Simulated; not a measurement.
# Sn4Ir4Tb4, a composed functional: a self-consistent calculation at fixed positions

Program: an electronic-structure code (development build), plane waves with its own PAW datasets. The cell is a known structure type with other elements put in, at an estimated volume. It was generated, and needn't be a real material.

## Input

Lengths are in Å, energies in eV and positions fractional. Keys for the starting density, mixing and convergence are left out.

```yaml
crystal:
  lattice:
    - [7.158022, 0.0, 0.0]
    - [0.0, 4.427407, 0.0]
    - [0.0, 0.0, 7.665116]
  atoms:
    - { symbol: Sn, position: [0.31949, 0.25, 0.41591] }
    - { symbol: Sn, position: [0.18051, 0.75, 0.91591] }
    - { symbol: Sn, position: [0.81949, 0.25, 0.08409] }
    - { symbol: Sn, position: [0.68051, 0.75, 0.58409] }
    - { symbol: Ir, position: [0.70834, 0.25, 0.41068] }
    - { symbol: Ir, position: [0.79166, 0.75, 0.91068] }
    - { symbol: Ir, position: [0.20834, 0.25, 0.08932] }
    - { symbol: Ir, position: [0.29166, 0.75, 0.58932] }
    - { symbol: Tb, position: [0.98895, 0.25, 0.69917] }
    - { symbol: Tb, position: [0.51105, 0.75, 0.19917] }
    - { symbol: Tb, position: [0.48895, 0.25, 0.80083] }
    - { symbol: Tb, position: [0.01105, 0.75, 0.30083] }
kpoints:
  mp_grid: { grid: [3, 4, 3], shift: [0.5, 0.0, 0.0] }
magnetization:
  spin_polarized: false
scf:
  occupations: { method: fermi_dirac }
  lower_state_search: "off"
hamiltonian:
  pseudopotentials: { kind: paw }
  xc: { exchange: slater, correlation: lda }
basis:
  ecutwfc: 420
```

## Result

- Free energy: -109097.1241 eV per cell, -9091.4270 eV per atom (its zero depends on the PAW datasets)
- Energy extrapolated to zero smearing: -109095.5098 eV per cell
- Valence electrons: 200
- k-points at the start of the run: 12
- Spin: not polarised

Electrons near each atom are the smooth valence density's integral over a sphere (radii in Å: Sn 1.40, Ir 1.40, Tb 1.40). The spheres may overlap, only waves up to 11 Å⁻¹ are summed, and the values aren't ionic charges.

| Atom | Electrons |
|---|---|
| Sn 1 | 12.66 |
| Sn 2 | 12.66 |
| Sn 3 | 12.66 |
| Sn 4 | 12.66 |
| Ir 5 | 16.14 |
| Ir 6 | 16.14 |
| Ir 7 | 16.14 |
| Ir 8 | 16.14 |
| Tb 9 | 16.96 |
| Tb 10 | 16.96 |
| Tb 11 | 16.96 |
| Tb 12 | 16.96 |

Long-wave Fourier components of the smooth valence density, as the integral over the cell of the density times exp(-iG·r), in electrons:

| h k l | d, Å | Re | Im |
|---|---|---|---|
| 1 0 1 | 5.232 | 9.43 | 0.00 |
| 1 0 -1 | 5.232 | 9.43 | 0.00 |
| 0 1 1 | 3.834 | 6.31 | 0.00 |
| 0 1 -1 | 3.834 | -6.31 | 0.00 |
| 0 0 2 | 3.833 | -3.68 | 0.00 |
| 2 0 0 | 3.579 | -12.4 | 0.00 |
| 1 1 1 | 3.380 | -9.40 | 0.00 |
| 1 1 -1 | 3.380 | -9.40 | 0.00 |
| 1 -1 1 | 3.380 | 9.40 | 0.00 |
| 1 -1 -1 | 3.380 | 9.40 | 0.00 |
| 1 0 2 | 3.379 | -8.31 | 0.00 |
| 1 0 -2 | 3.379 | 8.31 | 0.00 |
| 2 0 1 | 3.243 | -4.43 | 0.00 |
| 2 0 -1 | 3.243 | 4.43 | 0.00 |

This state isn't known to be the ground state. Spin polarisation was switched off, and a magnetic state may lie much lower.
